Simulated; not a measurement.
# F6MgPd, PBE: a self-consistent calculation at fixed positions

Program: an electronic-structure code (development build), plane waves with its own PAW datasets. The cell is strained, with displaced atoms. It was generated, and needn't be a real material.

## Input

Lengths are in Å, energies in eV and positions fractional. Keys for the starting density, mixing and convergence are left out.

```yaml
crystal:
  lattice:
    - [2.438872, 4.236912, -0.004235]
    - [-2.460638, 4.249479, -0.002935]
    - [0.006082, -2.832532, 4.414312]
  atoms:
    - { symbol: F, position: [0.278021, 0.679407, 0.873502] }
    - { symbol: F, position: [0.939114, 0.258507, 0.816259] }
    - { symbol: F, position: [0.603282, 0.899299, 0.753579] }
    - { symbol: F, position: [0.775092, 0.376812, 0.210337] }
    - { symbol: F, position: [0.118754, 0.748421, 0.253443] }
    - { symbol: F, position: [0.387032, 0.090761, 0.224496] }
    - { symbol: Mg, position: [0.512673, 0.4636, 0.516535] }
    - { symbol: Pd, position: [0.985746, 0.009461, 0.975192] }
kpoints:
  mp_grid: { grid: [5, 5, 4], shift: [0.5, 0.5, 0.5] }
magnetization:
  spin_polarized: true
  magnetic_field: -2.06
scf:
  occupations: { method: fermi_dirac, width: 0.0404 }
hamiltonian:
  pseudopotentials: { kind: paw }
  xc: pbe
basis:
  ecutwfc: 420
```

## Result

- Free energy: -13741.6645 eV per cell, -1717.7081 eV per atom (its zero depends on the PAW datasets)
- Energy extrapolated to zero smearing: -13741.6645 eV per cell
- Valence electrons: 70
- k-points at the start of the run: 50
- Spin: collinear, with every site's spin moment under 0.01 μB

Electrons near each atom are the smooth valence density's integral over a sphere (radii in Å: F 0.96, Mg 1.40, Pd 1.40). The spheres may overlap, only waves up to 11 Å⁻¹ are summed, and the values aren't ionic charges.

| Atom | Electrons |
|---|---|
| F 1 | 7.06 |
| F 2 | 6.94 |
| F 3 | 6.74 |
| F 4 | 6.84 |
| F 5 | 6.71 |
| F 6 | 6.76 |
| Mg 7 | 9.38 |
| Pd 8 | 20.25 |

Long-wave Fourier components of the smooth valence density, as its integral over the cell times exp(-iG·r), in electrons:

| h k l | d, Å | Re | Im |
|---|---|---|---|
| 0 0 1 | 4.412 | 15.4 | 0.77 |
| 0 1 0 | 4.048 | 8.60 | -0.92 |
| 1 1 -1 | 4.043 | 7.55 | -4.59 |
| 1 0 0 | 4.031 | 6.20 | -0.34 |
| 0 1 -1 | 3.578 | 20.5 | -2.47 |
| 1 1 0 | 3.569 | 23.3 | -3.65 |
| 1 0 -1 | 3.568 | 24.5 | -1.53 |
| 1 1 -2 | 2.611 | 18.6 | -3.02 |
| 0 1 1 | 2.611 | 12.1 | 3.27 |
| 1 0 1 | 2.606 | 13.9 | -1.62 |
| 1 2 -1 | 2.455 | 1.81 | 1.57 |
| 1 -1 0 | 2.450 | -0.24 | 0.26 |
| 2 1 -1 | 2.444 | 3.30 | 2.09 |
| 0 1 -2 | 2.248 | 1.63 | -3.33 |

This state isn't known to be the ground state.
